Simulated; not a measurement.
# Y2Ir2Ta2, r2SCAN with spin-orbit coupling: a self-consistent calculation at fixed positions

Program: an electronic-structure code (development build), plane waves with its own PAW datasets. The cell is a known structure type with other elements put in, at an estimated volume. It was generated, and needn't be a real material.

## Input

Lengths are in Å, energies in eV and positions fractional. Keys for the starting density, mixing and convergence are left out.

```yaml
crystal:
  lattice:
    - [4.039741, 0.0, 0.0]
    - [0.0, 4.039741, 0.0]
    - [0.0, 0.0, 7.612553]
  atoms:
    - { symbol: "Y", position: [0.25, 0.25, 0.658] }
    - { symbol: "Y", position: [0.75, 0.75, 0.342] }
    - { symbol: Ir, position: [0.25, 0.25, 0.257], spin: 1, spin_axis: [1.0, 0.0, 0.0] }
    - { symbol: Ir, position: [0.75, 0.75, 0.743], spin: 1, spin_axis: [1.0, 0.0, 0.0] }
    - { symbol: Ta, position: [0.75, 0.25, 0.0] }
    - { symbol: Ta, position: [0.25, 0.75, 0.0] }
kpoints:
  mp_grid: { grid: [5, 5, 3], shift: [0.0, 0.0, 0.5] }
magnetization:
  noncollinear: true
  spin_orbit: true
scf:
  occupations: { method: cold, width: 0.1779 }
hamiltonian:
  pseudopotentials: { kind: paw_fr }
  xc: r2scan
basis:
  ecutwfc: 500
```

## Result

- Free energy: -51401.2308 eV per cell, -8566.8718 eV per atom (its zero depends on the PAW datasets)
- Energy extrapolated to zero smearing: -51401.2334 eV per cell
- Valence electrons: 82
- k-points at the start of the run: 18
- Spin: spinor wavefunctions, with every site's spin moment under 0.01 μB

Electrons near each atom are the smooth valence density's integral over a sphere (radii in Å: Y 1.40, Ir 1.40, Ta 1.40). The spheres may overlap, only waves up to 11 Å⁻¹ are summed, and the values aren't ionic charges.

| Atom | Electrons |
|---|---|
| Y 1 | 8.96 |
| Y 2 | 8.96 |
| Ir 3 | 16.12 |
| Ir 4 | 16.12 |
| Ta 5 | 11.27 |
| Ta 6 | 11.27 |

Long-wave Fourier components of the smooth valence density, as its integral over the cell times exp(-iG·r), in electrons:

| h k l | d, Å | Re | Im |
|---|---|---|---|
| 0 0 1 | 7.613 | 11.3 | 0.00 |
| 0 0 2 | 3.806 | -12.9 | 0.00 |
| 0 1 1 | 3.568 | -12.6 | 0.00 |
| 0 1 -1 | 3.568 | 12.6 | 0.00 |
| 1 0 1 | 3.568 | -12.6 | 0.00 |
| 1 0 -1 | 3.568 | 12.6 | 0.00 |
| 1 1 0 | 2.857 | -16.6 | 0.00 |
| 1 -1 0 | 2.857 | 16.6 | 0.00 |
| 0 1 2 | 2.770 | -7.08 | 0.00 |
| 0 1 -2 | 2.770 | 7.08 | 0.00 |
| 1 0 2 | 2.770 | -7.08 | 0.00 |
| 1 0 -2 | 2.770 | 7.08 | 0.00 |
| 1 1 1 | 2.674 | 17.0 | 0.00 |
| 1 1 -1 | 2.674 | 17.0 | 0.00 |

This state isn't known to be the ground state.
